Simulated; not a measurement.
# Pt3ZnHf2, r2SCAN: a self-consistent calculation at fixed positions

Program: an electronic-structure code (development build), plane waves with its own PAW datasets. The cell is a known structure type with other elements put in, at an estimated volume, with no exact symmetry. It was generated, and needn't be a real material.

## Input

Lengths are in Å, energies in eV and positions fractional. Keys for the starting density, mixing and convergence are left out.

```yaml
crystal:
  lattice:
    - [3.58087162, 0.02224301, -0.00866814]
    - [0.02224301, 3.59246728, -0.03058874]
    - [-0.01899805, -0.0670385, 7.9676182]
  atoms:
    - { symbol: Pt, position: [0.448016, 0.505782, 0.009489] }
    - { symbol: Zn, position: [0.983973, 0.946184, 0.98514] }
    - { symbol: Hf, position: [0.002599, 0.45362, 0.734161] }
    - { symbol: Hf, position: [0.557713, 0.00545, 0.267475] }
    - { symbol: Pt, position: [0.033675, 0.479779, 0.394261] }
    - { symbol: Pt, position: [0.499933, 0.027787, 0.61958] }
kpoints:
  mp_grid: { grid: [5, 5, 3], shift: [0.0, 0.0, 0.0] }
magnetization:
  spin_polarized: false
scf:
  occupations: { method: gaussian, width: 0.0638 }
  lower_state_search: "off"
hamiltonian:
  pseudopotentials: { kind: paw }
  xc: r2scan
basis:
  ecutwfc: 500
```

## Result

- Free energy: -72405.6064 eV per cell, -12067.6011 eV per atom (its zero depends on the PAW datasets)
- Energy extrapolated to zero smearing: -72405.6015 eV per cell
- Valence electrons: 118
- k-points at the start of the run: 38
- Spin: not polarised

Electrons near each atom are the smooth valence density's integral over a sphere (radii in Å: Pt 1.40, Zn 1.40, Hf 1.40). The spheres may overlap, only waves up to 11 Å⁻¹ are summed, and the values aren't ionic charges.

| Atom | Electrons |
|---|---|
| Pt 1 | 17.31 |
| Zn 2 | 11.88 |
| Hf 3 | 24.26 |
| Hf 4 | 24.09 |
| Pt 5 | 17.20 |
| Pt 6 | 17.25 |

Long-wave Fourier components of the smooth valence density, as its integral over the cell times exp(-iG·r), in electrons:

| h k l | d, Å | Re | Im |
|---|---|---|---|
| 0 0 1 | 7.967 | -2.53 | 1.20 |
| 0 0 2 | 3.983 | -12.8 | 0.27 |
| 0 1 0 | 3.592 | -3.20 | -6.51 |
| 1 0 0 | 3.581 | -1.74 | 0.78 |
| 0 1 -1 | 3.295 | -7.88 | 25.8 |
| 1 0 -1 | 3.272 | -7.71 | -23.3 |
| 1 0 1 | 3.260 | 2.17 | 20.0 |
| 0 1 1 | 3.254 | 1.92 | -12.3 |
| 0 1 -2 | 2.690 | -2.80 | 17.4 |
| 1 0 -2 | 2.669 | -1.01 | -23.0 |
| 1 0 2 | 2.657 | -0.71 | 6.87 |
| 0 0 3 | 2.656 | 37.0 | -1.05 |
| 0 1 2 | 2.645 | -6.18 | -2.07 |
| 1 1 0 | 2.552 | -31.5 | 9.97 |

This state isn't known to be the ground state.
